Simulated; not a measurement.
# Si4Ga4, a composed functional: a self-consistent calculation at fixed positions

Program: an electronic-structure code (development build), plane waves with its own PAW datasets. The cell is a known structure type with other elements put in, at an estimated volume. It was generated, and needn't be a real material.

## Input

Lengths are in Å, energies in eV and positions fractional. Keys for the starting density, mixing and convergence are left out.

```yaml
crystal:
  lattice:
    - [5.851556, 0.0, 0.0]
    - [0.0, 3.53231, 0.0]
    - [0.0, 0.0, 6.410013]
  atoms:
    - { symbol: Si, position: [0.177, 0.25, 0.5722] }
    - { symbol: Si, position: [0.323, 0.75, 0.0722] }
    - { symbol: Si, position: [0.677, 0.25, 0.9278] }
    - { symbol: Si, position: [0.823, 0.75, 0.4278] }
    - { symbol: Ga, position: [0.0043, 0.25, 0.1906] }
    - { symbol: Ga, position: [0.4957, 0.75, 0.6906] }
    - { symbol: Ga, position: [0.5043, 0.25, 0.3094] }
    - { symbol: Ga, position: [0.9957, 0.75, 0.8094] }
kpoints:
  mp_grid: { grid: [3, 5, 3], shift: [0.0, 0.0, 0.0] }
magnetization:
  spin_polarized: false
scf:
  occupations: { method: tetrahedron }
  lower_state_search: "off"
hamiltonian:
  pseudopotentials: { kind: paw }
  xc: { exchange: r2scan, correlation: pbe }
basis:
  ecutwfc: 500
```

## Result

- Free energy: -17711.3312 eV per cell, -2213.9164 eV per atom (its zero depends on the PAW datasets)
- Valence electrons: 68
- k-points at the start of the run: 12
- Spin: not polarised

Electrons near each atom are the smooth valence density's integral over a sphere (radii in Å: Si 1.40, Ga 1.40). The spheres may overlap, only waves up to 11 Å⁻¹ are summed, and the values aren't ionic charges.

| Atom | Electrons |
|---|---|
| Si 1 | 3.37 |
| Si 2 | 3.37 |
| Si 3 | 3.37 |
| Si 4 | 3.37 |
| Ga 5 | 12.15 |
| Ga 6 | 12.15 |
| Ga 7 | 12.15 |
| Ga 8 | 12.15 |

Long-wave Fourier components of the smooth valence density, as its integral over the cell times exp(-iG·r), in electrons:

| h k l | d, Å | Re | Im |
|---|---|---|---|
| 1 0 1 | 4.322 | 12.1 | 0.00 |
| 1 0 -1 | 4.322 | 12.1 | 0.00 |
| 0 0 2 | 3.205 | -24.5 | 0.00 |
| 0 1 1 | 3.094 | -32.4 | 0.00 |
| 0 1 -1 | 3.094 | 32.4 | 0.00 |
| 2 0 0 | 2.926 | 33.4 | 0.00 |
| 1 0 2 | 2.811 | -3.07 | 0.00 |
| 1 0 -2 | 2.811 | 3.07 | 0.00 |
| 1 1 1 | 2.735 | 2.12 | 0.00 |
| 1 1 -1 | 2.735 | 2.12 | 0.00 |
| 1 -1 1 | 2.735 | -2.12 | 0.00 |
| 1 -1 -1 | 2.735 | -2.12 | 0.00 |
| 2 0 1 | 2.662 | -0.63 | 0.00 |
| 2 0 -1 | 2.662 | 0.63 | 0.00 |

This state isn't known to be the ground state.
